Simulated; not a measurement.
# Te8Al4Ca2, a composed functional: a self-consistent calculation at fixed positions

Program: an electronic-structure code (development build), plane waves with its own PAW datasets. The cell is a known structure type with other elements put in, at an estimated volume. It was generated, and needn't be a real material.

## Input

Lengths are in Å, energies in eV and positions fractional. Keys for the starting density, mixing and convergence are left out.

```yaml
crystal:
  lattice:
    - [7.316862, 0.0, 0.0]
    - [0.0, 4.955212, 0.0]
    - [-1.830322, 0.0, 9.110218]
  atoms:
    - { symbol: Te, position: [0.6377, 0.25, 0.0746] }
    - { symbol: Te, position: [0.3623, 0.75, 0.9254] }
    - { symbol: Te, position: [0.1361, 0.25, 0.0713] }
    - { symbol: Te, position: [0.8639, 0.75, 0.9287] }
    - { symbol: Al, position: [0.3434, 0.25, 0.8882] }
    - { symbol: Al, position: [0.6566, 0.75, 0.1118] }
    - { symbol: Ca, position: [0.7309, 0.25, 0.4273] }
    - { symbol: Ca, position: [0.2691, 0.75, 0.5727] }
    - { symbol: Te, position: [0.5472, 0.25, 0.6968] }
    - { symbol: Te, position: [0.4528, 0.75, 0.3032] }
    - { symbol: Te, position: [0.0612, 0.25, 0.6934] }
    - { symbol: Te, position: [0.9388, 0.75, 0.3066] }
    - { symbol: Al, position: [0.8454, 0.25, 0.871] }
    - { symbol: Al, position: [0.1546, 0.75, 0.129] }
kpoints:
  mp_grid: { grid: [3, 4, 2], shift: [0.5, 0.5, 0.5] }
magnetization:
  spin_polarized: false
scf:
  occupations: { method: fermi_dirac }
  lower_state_search: "off"
hamiltonian:
  pseudopotentials: { kind: paw }
  xc: { exchange: { slater: 0.34, rpbe: 0.66 }, correlation: lyp }
basis:
  ecutwfc: 420
```

## Result

- Free energy: -60983.4275 eV per cell, -4355.9591 eV per atom (its zero depends on the PAW datasets)
- Energy extrapolated to zero smearing: -60983.4135 eV per cell
- Valence electrons: 160
- k-points at the start of the run: 6
- Spin: not polarised

Electrons near each atom are the smooth valence density's integral over a sphere (radii in Å: Te 1.40, Al 1.40, Ca 1.40). The spheres may overlap, only waves up to 11 Å⁻¹ are summed, and the values aren't ionic charges.

| Atom | Electrons |
|---|---|
| Te 1 | 14.61 |
| Te 2 | 14.61 |
| Te 3 | 14.58 |
| Te 4 | 14.58 |
| Al 5 | 2.89 |
| Al 6 | 2.89 |
| Ca 7 | 8.43 |
| Ca 8 | 8.43 |
| Te 9 | 14.44 |
| Te 10 | 14.44 |
| Te 11 | 14.45 |
| Te 12 | 14.45 |
| Al 13 | 2.76 |
| Al 14 | 2.76 |

Long-wave Fourier components of the smooth valence density, as its integral over the cell times exp(-iG·r), in electrons:

| h k l | d, Å | Re | Im |
|---|---|---|---|
| 0 0 1 | 9.110 | 24.3 | 0.00 |
| 1 0 0 | 7.173 | -2.65 | 0.00 |
| 1 0 -1 | 6.268 | -7.88 | 0.00 |
| 1 0 1 | 5.163 | 10.7 | 0.00 |
| 0 0 2 | 4.555 | 1.07 | 0.00 |
| 0 1 1 | 4.353 | 21.7 | 0.00 |
| 0 1 -1 | 4.353 | -21.7 | 0.00 |
| 1 0 -2 | 4.242 | 12.5 | 0.00 |
| 1 1 0 | 4.077 | 11.9 | 0.00 |
| 1 -1 0 | 4.077 | -11.9 | 0.00 |
| 1 1 -1 | 3.887 | -11.6 | 0.00 |
| 1 -1 -1 | 3.887 | 11.6 | 0.00 |
| 2 0 -1 | 3.587 | -10.2 | 0.00 |
| 2 0 0 | 3.587 | 13.6 | 0.00 |

This state isn't known to be the ground state.
